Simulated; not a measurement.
# O7As2Mg2, r2SCAN: a self-consistent calculation at fixed positions

Program: an electronic-structure code (development build), plane waves with its own PAW datasets. The cell is a slab in vacuum. It was generated, and needn't be a real material.

## Input

Lengths are in Å, energies in eV and positions fractional. Keys for the starting density, mixing and convergence are left out.

```yaml
crystal:
  lattice:
    - [6.570188, 0.0, 0.0]
    - [-0.803609, 6.587645, 0.0]
    - [0.0, 0.0, 10.136289]
  atoms:
    - { symbol: O, position: [0.910733, 0.749093, 0.124026] }
    - { symbol: O, position: [0.254564, 0.38242, 0.268319] }
    - { symbol: O, position: [0.576106, 0.717277, 0.274113] }
    - { symbol: O, position: [0.241777, 0.069081, 0.120112] }
    - { symbol: As, position: [0.132322, 0.837939, 0.065773] }
    - { symbol: As, position: [0.747298, 0.26621, 0.031925] }
    - { symbol: O, position: [0.311146, 0.682602, 0.06595] }
    - { symbol: O, position: [0.558426, 0.433854, 0.026592] }
    - { symbol: O, position: [0.750071, 0.247401, 0.200399] }
    - { symbol: Mg, position: [0.640514, 0.750949, 0.044266] }
    - { symbol: Mg, position: [0.24583, 0.365346, 0.050987] }
kpoints:
  mp_grid: { grid: [3, 3, 1], shift: [0.0, 0.5, 0.0] }
magnetization:
  spin_polarized: false
scf:
  occupations: { method: fermi_dirac }
  lower_state_search: "off"
hamiltonian:
  pseudopotentials: { kind: paw }
  xc: r2scan
basis:
  ecutwfc: 500
```

## Result

- Free energy: -17548.3650 eV per cell, -1595.3059 eV per atom (its zero depends on the PAW datasets)
- Energy extrapolated to zero smearing: -17548.2185 eV per cell
- Valence electrons: 92
- k-points at the start of the run: 5
- Spin: not polarised

Electrons near each atom are the smooth valence density's integral over a sphere (radii in Å: O 0.95, As 1.40, Mg 1.40). The spheres may overlap, only waves up to 11 Å⁻¹ are summed, and the values aren't ionic charges.

| Atom | Electrons |
|---|---|
| O 1 | 5.82 |
| O 2 | 5.22 |
| O 3 | 5.19 |
| O 4 | 5.69 |
| As 5 | 16.35 |
| As 6 | 14.91 |
| O 7 | 5.82 |
| O 8 | 5.76 |
| O 9 | 5.53 |
| Mg 10 | 9.05 |
| Mg 11 | 9.07 |

Long-wave Fourier components of the smooth valence density, as the integral over the cell of the density times exp(-iG·r), in electrons:

| h k l | d, Å | Re | Im |
|---|---|---|---|
| 0 0 1 | 10.136 | 64.5 | -43.5 |
| 0 1 0 | 6.588 | -8.05 | 2.36 |
| 1 0 0 | 6.522 | -4.36 | -1.77 |
| 0 1 1 | 5.524 | -0.85 | 4.97 |
| 0 1 -1 | 5.524 | -5.73 | -0.70 |
| 1 0 1 | 5.485 | -3.30 | 0.71 |
| 1 0 -1 | 5.485 | 3.17 | -1.91 |
| 0 0 2 | 5.068 | 28.2 | -40.7 |
| 1 -1 0 | 4.944 | 4.10 | -3.75 |
| 1 -1 1 | 4.443 | -0.62 | -14.5 |
| 1 -1 -1 | 4.443 | -2.26 | -5.03 |
| 1 1 0 | 4.377 | 17.8 | 0.29 |
| 1 1 1 | 4.019 | 18.9 | -1.51 |
| 1 1 -1 | 4.019 | 19.2 | 4.25 |

This state isn't known to be the ground state.
